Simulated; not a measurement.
# ICs2Cl4, PBE: a self-consistent calculation at fixed positions

Program: an electronic-structure code (development build), plane waves with its own PAW datasets. The cell is a crystal's, with a point defect. It was generated, and needn't be a real material.

## Input

Lengths are in Å, energies in eV and positions fractional. Keys for the starting density, mixing and convergence are left out.

```yaml
crystal:
  lattice:
    - [3.632824, -1.302629, -4.986829]
    - [1.768516, 5.125597, 0.007654]
    - [5.387022, -3.859016, 4.935549]
  atoms:
    - { symbol: I, position: [0.487563, 0.505179, 0.990994] }
    - { symbol: Cs, position: [0.038088, 0.991104, 0.990935] }
    - { symbol: Cs, position: [0.531714, 0.500892, 0.466164] }
    - { symbol: Cl, position: [0.958351, 0.569044, 0.292803] }
    - { symbol: Cl, position: [0.468544, 0.076801, 0.818004] }
    - { symbol: Cl, position: [0.009138, 0.426694, 0.721573] }
    - { symbol: Cl, position: [0.481457, 0.945011, 0.25736] }
kpoints:
  mp_grid: { grid: [3, 4, 3], shift: [0.0, 0.0, 0.0] }
magnetization:
  spin_polarized: false
scf:
  occupations: { method: fermi_dirac }
  lower_state_search: "off"
hamiltonian:
  pseudopotentials: { kind: paw }
  xc: pbe
basis:
  ecutwfc: 420
```

## Result

- Free energy: -23179.6226 eV per cell, -3311.3747 eV per atom (its zero depends on the PAW datasets)
- Energy extrapolated to zero smearing: -23179.4976 eV per cell
- Valence electrons: 63
- k-points at the start of the run: 19
- Spin: not polarised

Electrons near each atom are the smooth valence density's integral over a sphere (radii in Å: I 1.40, Cs 1.40, Cl 1.28). The spheres may overlap, only waves up to 11 Å⁻¹ are summed, and the values aren't ionic charges.

| Atom | Electrons |
|---|---|
| I 1 | 14.92 |
| Cs 2 | 6.70 |
| Cs 3 | 6.70 |
| Cl 4 | 6.09 |
| Cl 5 | 6.18 |
| Cl 6 | 6.08 |
| Cl 7 | 6.14 |

Long-wave Fourier components of the smooth valence density, as its integral over the cell times exp(-iG·r), in electrons:

| h k l | d, Å | Re | Im |
|---|---|---|---|
| 0 0 1 | 8.045 | 15.1 | -0.82 |
| 1 0 0 | 6.306 | -14.5 | -2.08 |
| 0 1 0 | 5.279 | -13.9 | -0.01 |
| 1 0 -1 | 4.968 | -9.22 | -5.97 |
| 0 1 -1 | 4.963 | -7.05 | -0.50 |
| 1 0 1 | 4.957 | -4.41 | -2.58 |
| 1 -1 0 | 4.065 | 5.06 | -3.59 |
| 1 1 0 | 4.030 | 3.40 | -3.14 |
| 0 0 2 | 4.022 | 4.51 | 8.71 |
| 0 1 1 | 4.014 | 8.11 | -0.71 |
| 1 -1 1 | 3.913 | 10.6 | 0.72 |
| 1 1 -1 | 3.887 | 13.3 | 1.03 |
| 0 1 -2 | 3.622 | -10.1 | 0.62 |
| 1 -1 -1 | 3.398 | 12.7 | -0.66 |

This state isn't known to be the ground state.
